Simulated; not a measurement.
# F6ZnI, r2SCAN: a self-consistent calculation at fixed positions

Program: an electronic-structure code (development build), plane waves with its own PAW datasets. The cell is a known structure type with other elements put in, then strained and with its atoms displaced. It was generated, and needn't be a real material.

## Input

Lengths are in Å, energies in eV and positions fractional. Keys for the starting density, mixing and convergence are left out.

```yaml
crystal:
  lattice:
    - [5.651651, 0.030114, -0.04055]
    - [-2.799746, 4.946874, 0.02884]
    - [-2.852916, 1.647647, 5.06546]
  atoms:
    - { symbol: F, position: [0.400805, 0.965232, 0.21727] }
    - { symbol: F, position: [0.027798, 0.216468, 0.209217] }
    - { symbol: F, position: [0.782549, 0.6202, 0.204822] }
    - { symbol: F, position: [0.601747, 0.036644, 0.783054] }
    - { symbol: F, position: [0.961149, 0.790545, 0.786822] }
    - { symbol: F, position: [0.224539, 0.390226, 0.795048] }
    - { symbol: Zn, position: [0.006372, 0.013728, 0.997128] }
    - { symbol: I, position: [0.490275, 0.491769, 0.500844] }
kpoints:
  mp_grid: { grid: [4, 4, 4], shift: [0.0, 0.0, 0.0] }
magnetization:
  spin_polarized: false
scf:
  occupations: { method: tetrahedron }
  lower_state_search: "off"
hamiltonian:
  pseudopotentials: { kind: paw }
  xc: r2scan
basis:
  ecutwfc: 500
```

## Result

- Free energy: -15703.8341 eV per cell, -1962.9793 eV per atom (its zero depends on the PAW datasets)
- Valence electrons: 71
- k-points at the start of the run: 36
- Spin: not polarised

Electrons near each atom are the smooth valence density's integral over a sphere (radii in Å: F 0.96, Zn 1.40, I 1.40). The spheres may overlap, only waves up to 11 Å⁻¹ are summed, and the values aren't ionic charges.

| Atom | Electrons |
|---|---|
| F 1 | 6.57 |
| F 2 | 6.58 |
| F 3 | 6.56 |
| F 4 | 6.57 |
| F 5 | 6.57 |
| F 6 | 6.58 |
| Zn 7 | 11.41 |
| I 8 | 14.29 |

Long-wave Fourier components of the smooth valence density, as its integral over the cell times exp(-iG·r), in electrons:

| h k l | d, Å | Re | Im |
|---|---|---|---|
| 0 0 1 | 5.042 | 6.25 | 0.28 |
| 0 1 0 | 4.710 | 2.81 | -1.31 |
| 1 0 0 | 4.675 | 1.60 | -0.69 |
| 1 -1 -1 | 4.671 | 2.05 | -0.24 |
| 0 1 1 | 4.155 | 20.9 | -0.18 |
| 1 0 -1 | 4.152 | 20.9 | 0.57 |
| 1 -1 0 | 4.079 | 21.6 | 0.92 |
| 1 -1 -2 | 3.012 | 20.6 | 0.00 |
| 0 1 -1 | 3.002 | 19.6 | -0.37 |
| 1 0 1 | 2.986 | 21.1 | 0.21 |
| 1 1 0 | 2.868 | 2.49 | 0.60 |
| 1 -2 -1 | 2.842 | 3.00 | -0.23 |
| 2 -1 -1 | 2.825 | 2.31 | 0.17 |
| 1 0 -2 | 2.591 | -5.72 | -1.19 |

This state isn't known to be the ground state.
